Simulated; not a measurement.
# Ba2WO6, PBE: a self-consistent calculation at fixed positions

Program: an electronic-structure code (development build), plane waves with its own PAW datasets. The cell is a crystal's, with a point defect. It was generated, and needn't be a real material.

## Input

Lengths are in Å, energies in eV and positions fractional. Keys for the starting density, mixing and convergence are left out.

```yaml
crystal:
  lattice:
    - [0.000258, 5.911581, 0.005615]
    - [5.907386, 0.000258, -0.000948]
    - [2.954493, 2.951947, -4.163595]
  atoms:
    - { symbol: Ba, position: [0.740517, 0.241727, 0.500177] }
    - { symbol: Ba, position: [0.252334, 0.742708, 0.498346] }
    - { symbol: W, position: [0.484677, 0.481809, 0.01551] }
    - { symbol: O, position: [0.287872, 0.288935, 0.435269] }
    - { symbol: O, position: [0.73009, 0.732818, 0.543945] }
    - { symbol: O, position: [0.27925, 0.252115, 0.984919] }
    - { symbol: O, position: [0.267369, 0.723427, 0.003696] }
    - { symbol: O, position: [0.702979, 0.735775, 0.006323] }
    - { symbol: O, position: [0.736403, 0.273017, 0.996447] }
kpoints:
  mp_grid: { grid: [4, 4, 4], shift: [0.0, 0.0, 0.5] }
magnetization:
  spin_polarized: false
scf:
  occupations: { method: fermi_dirac, width: 0.0106 }
  lower_state_search: "off"
hamiltonian:
  pseudopotentials: { kind: paw }
  xc: pbe
basis:
  ecutwfc: 420
```

## Result

- Free energy: -25692.1506 eV per cell, -2854.6834 eV per atom (its zero depends on the PAW datasets)
- Energy extrapolated to zero smearing: -25692.1467 eV per cell
- Valence electrons: 70
- k-points at the start of the run: 32
- Spin: not polarised

Electrons near each atom are the smooth valence density's integral over a sphere (radii in Å: Ba 1.40, W 1.40, O 0.95). The spheres may overlap, only waves up to 11 Å⁻¹ are summed, and the values aren't ionic charges.

| Atom | Electrons |
|---|---|
| Ba 1 | 7.34 |
| Ba 2 | 7.34 |
| W 3 | 13.85 |
| O 4 | 5.78 |
| O 5 | 5.57 |
| O 6 | 5.59 |
| O 7 | 5.61 |
| O 8 | 5.59 |
| O 9 | 5.61 |

Long-wave Fourier components of the smooth valence density, as its integral over the cell times exp(-iG·r), in electrons:

| h k l | d, Å | Re | Im |
|---|---|---|---|
| 1 0 0 | 4.826 | -16.2 | -1.03 |
| 0 1 1 | 4.820 | -13.2 | -0.19 |
| 0 1 0 | 4.818 | -14.2 | -1.11 |
| 1 0 1 | 4.817 | -14.7 | -0.14 |
| 1 1 1 | 4.179 | 9.43 | -1.64 |
| 1 -1 0 | 4.178 | 9.30 | 0.66 |
| 0 0 1 | 4.166 | 9.73 | -1.33 |
| 2 0 1 | 2.956 | 5.86 | -0.34 |
| 0 2 1 | 2.954 | 5.21 | -0.13 |
| 1 -1 -1 | 2.953 | 5.33 | 0.93 |
| 1 1 0 | 2.952 | 5.74 | 2.22 |
| 1 1 2 | 2.949 | 5.50 | -0.73 |
| 1 -1 1 | 2.948 | 5.57 | -1.02 |
| 2 -1 0 | 2.521 | -7.39 | -0.75 |

This state isn't known to be the ground state.
